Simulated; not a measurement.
# YPd2Si2Ga2H2Ge2Ca2, r2SCAN: a self-consistent calculation at fixed positions

Program: an electronic-structure code (development build), plane waves with its own PAW datasets. The cell is a stack of two films. It was generated, and needn't be a real material.

## Input

Lengths are in Å, energies in eV and positions fractional. Keys for the starting density, mixing and convergence are left out.

```yaml
crystal:
  lattice:
    - [4.158393, -0.004132, -0.005181]
    - [2.073536, 5.719168, 0.025278]
    - [-0.013339, 0.052405, 10.801606]
  atoms:
    - { symbol: "Y", position: [0.037238, 0.908185, 0.222513] }
    - { symbol: Pd, position: [0.292392, 0.3288, 0.142573] }
    - { symbol: Pd, position: [0.725777, 0.481306, 0.320574] }
    - { symbol: Si, position: [0.49165, 0.975252, 0.022424] }
    - { symbol: Si, position: [0.686569, 0.55618, 0.105704] }
    - { symbol: Ga, position: [0.269768, 0.267124, 0.477321] }
    - { symbol: Ga, position: [0.959166, 0.913427, 0.772573] }
    - { symbol: H, position: [0.154418, 0.505322, 0.580615] }
    - { symbol: H, position: [0.857176, 0.121001, 0.880847] }
    - { symbol: Ge, position: [0.897795, 0.035916, 0.525519] }
    - { symbol: Ge, position: [0.550912, 0.699593, 0.818701] }
    - { symbol: Ca, position: [0.58403, 0.663017, 0.508146] }
    - { symbol: Ca, position: [0.262885, 0.289698, 0.794585] }
kpoints:
  mp_grid: { grid: [5, 3, 2], shift: [0.5, 0.0, 0.5] }
magnetization:
  spin_polarized: false
scf:
  occupations: { method: fermi_dirac, width: 0.0209 }
  lower_state_search: "off"
hamiltonian:
  pseudopotentials: { kind: paw }
  xc: r2scan
basis:
  ecutwfc: 500
```

## Result

- Free energy: -38974.1451 eV per cell, -2998.0112 eV per atom (its zero depends on the PAW datasets)
- Energy extrapolated to zero smearing: -38974.1404 eV per cell
- Valence electrons: 131
- k-points at the start of the run: 15
- Spin: not polarised

Electrons near each atom are the smooth valence density's integral over a sphere (radii in Å: Y 1.40, Pd 1.40, Si 1.40, Ga 1.40, H 0.66, Ge 1.40, Ca 1.40). The spheres may overlap, only waves up to 11 Å⁻¹ are summed, and the values aren't ionic charges.

| Atom | Electrons |
|---|---|
| Y 1 | 8.70 |
| Pd 2 | 17.35 |
| Pd 3 | 17.46 |
| Si 4 | 3.23 |
| Si 5 | 3.36 |
| Ga 6 | 12.14 |
| Ga 7 | 12.26 |
| H 8 | 0.67 |
| H 9 | 0.65 |
| Ge 10 | 13.01 |
| Ge 11 | 13.01 |
| Ca 12 | 8.73 |
| Ca 13 | 8.38 |

Long-wave Fourier components of the smooth valence density, as its integral over the cell times exp(-iG·r), in electrons:

| h k l | d, Å | Re | Im |
|---|---|---|---|
| 0 0 1 | 10.801 | -13.6 | -6.35 |
| 0 1 0 | 5.721 | -5.61 | -7.61 |
| 0 0 2 | 5.401 | -12.3 | 6.05 |
| 0 1 1 | 5.076 | -19.4 | 24.5 |
| 0 1 -1 | 5.035 | 15.1 | -15.8 |
| 0 1 2 | 3.946 | -4.67 | -20.5 |
| 1 0 0 | 3.911 | -0.17 | -0.41 |
| 0 1 -2 | 3.908 | 18.1 | -4.01 |
| 1 1 0 | 3.906 | -0.40 | -4.41 |
| 1 0 -1 | 3.684 | -6.43 | -12.5 |
| 1 1 1 | 3.674 | -11.3 | 9.50 |
| 1 1 -1 | 3.672 | -4.83 | 3.46 |
| 1 0 1 | 3.671 | -8.01 | -10.8 |
| 0 0 3 | 3.600 | -45.9 | -12.6 |

This state isn't known to be the ground state.
